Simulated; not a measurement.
# ScI2O2, PBE: a self-consistent calculation at fixed positions

Program: an electronic-structure code (development build), plane waves with its own PAW datasets. The cell is a known structure type with other elements put in, then strained and with its atoms displaced. It was generated, and needn't be a real material.

## Input

Lengths are in Å, energies in eV and positions fractional. Keys for the starting density, mixing and convergence are left out.

```yaml
crystal:
  lattice:
    - [0.009328, 3.881202, 0.069189]
    - [3.624144, 0.008955, -0.03778]
    - [1.900534, 1.797763, -8.317971]
  atoms:
    - { symbol: Sc, position: [0.987963, 0.024159, 0.003474] }
    - { symbol: I, position: [0.155408, 0.159519, 0.69956] }
    - { symbol: I, position: [0.870373, 0.815376, 0.324967] }
    - { symbol: O, position: [0.455508, 0.993354, 0.995894] }
    - { symbol: O, position: [0.018572, 0.520516, 0.003462] }
kpoints:
  mp_grid: { grid: [5, 5, 2], shift: [0.5, 0.5, 0.0] }
magnetization:
  spin_polarized: false
scf:
  occupations: { method: fermi_dirac }
  lower_state_search: "off"
hamiltonian:
  pseudopotentials: { kind: paw }
  xc: pbe
basis:
  ecutwfc: 420
```

## Result

- Free energy: -18294.4536 eV per cell, -3658.8907 eV per atom (its zero depends on the PAW datasets)
- Energy extrapolated to zero smearing: -18294.3429 eV per cell
- Valence electrons: 57
- k-points at the start of the run: 26
- Spin: not polarised

Electrons near each atom are the smooth valence density's integral over a sphere (radii in Å: Sc 1.40, I 1.40, O 0.95). The spheres may overlap, only waves up to 11 Å⁻¹ are summed, and the values aren't ionic charges.

| Atom | Electrons |
|---|---|
| Sc 1 | 11.44 |
| I 2 | 15.00 |
| I 3 | 14.98 |
| O 4 | 5.58 |
| O 5 | 5.69 |

Long-wave Fourier components of the smooth valence density, as its integral over the cell times exp(-iG·r), in electrons:

| h k l | d, Å | Re | Im |
|---|---|---|---|
| 0 0 1 | 8.328 | 9.68 | 0.73 |
| 0 0 2 | 4.164 | 0.83 | 2.43 |
| 1 0 0 | 3.808 | 22.6 | -2.63 |
| 1 0 1 | 3.749 | 18.9 | -3.58 |
| 0 1 1 | 3.556 | 21.7 | -0.17 |
| 0 1 0 | 3.526 | 17.8 | 0.60 |
| 1 0 -1 | 3.235 | -13.6 | -0.89 |
| 1 0 2 | 3.128 | -13.3 | 2.81 |
| 0 1 2 | 3.063 | -13.2 | 1.42 |
| 0 1 -1 | 3.006 | -13.5 | -3.41 |
| 0 0 3 | 2.776 | 31.2 | -4.29 |
| 1 1 1 | 2.655 | 15.9 | -2.31 |
| 1 -1 0 | 2.641 | 15.0 | -2.53 |
| 1 0 -2 | 2.573 | 7.58 | -0.42 |

This state isn't known to be the ground state.
